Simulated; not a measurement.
# Co2S8Sc4, a composed functional: a self-consistent calculation at fixed positions

Program: an electronic-structure code (development build), plane waves with its own PAW datasets. The cell is a known structure type with other elements put in, at an estimated volume. It was generated, and needn't be a real material.

## Input

Lengths are in Å, energies in eV and positions fractional. Keys for the starting density, mixing and convergence are left out.

```yaml
crystal:
  lattice:
    - [0.0, 5.307858, 5.307858]
    - [5.307858, 0.0, 5.307858]
    - [5.307858, 5.307858, 0.0]
  atoms:
    - { symbol: Co, position: [0.125, 0.125, 0.125] }
    - { symbol: Co, position: [0.875, 0.875, 0.875] }
    - { symbol: S, position: [0.2554, 0.2554, 0.2554] }
    - { symbol: S, position: [0.2662, 0.7446, 0.7446] }
    - { symbol: S, position: [0.2554, 0.2554, 0.7338] }
    - { symbol: S, position: [0.7446, 0.2662, 0.7446] }
    - { symbol: S, position: [0.7338, 0.2554, 0.2554] }
    - { symbol: S, position: [0.7446, 0.7446, 0.7446] }
    - { symbol: S, position: [0.2554, 0.7338, 0.2554] }
    - { symbol: S, position: [0.7446, 0.7446, 0.2662] }
    - { symbol: Sc, position: [0.5, 0.5, 0.5] }
    - { symbol: Sc, position: [0.0, 0.5, 0.5] }
    - { symbol: Sc, position: [0.5, 0.5, 0.0] }
    - { symbol: Sc, position: [0.5, 0.0, 0.5] }
kpoints:
  mp_grid: { grid: [3, 3, 3], shift: [0.0, 0.0, 0.0] }
magnetization:
  spin_polarized: false
scf:
  occupations: { method: fermi_dirac }
  lower_state_search: "off"
hamiltonian:
  pseudopotentials: { kind: paw }
  xc:
    exchange: { pbe: { weight: 1.0, kappa: 0.78, mu: 0.2328 } }
    correlation: pbe
total_charge: -1
basis:
  ecutwfc: 420
```

## Result

- Free energy: -26063.9495 eV per cell, -1861.7107 eV per atom (its zero depends on the PAW datasets)
- Energy extrapolated to zero smearing: -26063.6394 eV per cell
- Valence electrons: 127
- k-points at the start of the run: 4
- Spin: not polarised

Electrons near each atom are the smooth valence density's integral over a sphere (radii in Å: Co 1.39, S 1.32, Sc 1.40). The spheres may overlap, only waves up to 11 Å⁻¹ are summed, and the values aren't ionic charges.

| Atom | Electrons |
|---|---|
| Co 1 | 16.35 |
| Co 2 | 16.35 |
| S 3 | 5.41 |
| S 4 | 5.41 |
| S 5 | 5.41 |
| S 6 | 5.41 |
| S 7 | 5.41 |
| S 8 | 5.41 |
| S 9 | 5.41 |
| S 10 | 5.41 |
| Sc 11 | 9.58 |
| Sc 12 | 9.58 |
| Sc 13 | 9.58 |
| Sc 14 | 9.58 |

Long-wave Fourier components of the smooth valence density, as its integral over the cell times exp(-iG·r), in electrons:

| h k l | d, Å | Re | Im |
|---|---|---|---|
| 0 0 1 | 6.129 | 1.51 | 0.00 |
| 0 1 0 | 6.129 | 1.51 | 0.00 |
| 1 0 0 | 6.129 | 1.51 | 0.00 |
| 1 1 1 | 6.129 | -1.51 | 0.00 |
| 1 2 1 | 3.753 | -27.7 | 0.00 |
| 2 1 1 | 3.753 | -27.7 | 0.00 |
| 0 1 -1 | 3.753 | 27.7 | 0.00 |
| 1 0 -1 | 3.753 | 27.7 | 0.00 |
| 1 1 2 | 3.753 | -27.7 | 0.00 |
| 1 -1 0 | 3.753 | 27.7 | 0.00 |
| 0 1 2 | 3.201 | -31.1 | 0.00 |
| 0 2 1 | 3.201 | -31.1 | 0.00 |
| 1 0 2 | 3.201 | -31.1 | 0.00 |
| 1 1 -1 | 3.201 | 31.1 | 0.00 |

This state isn't known to be the ground state.
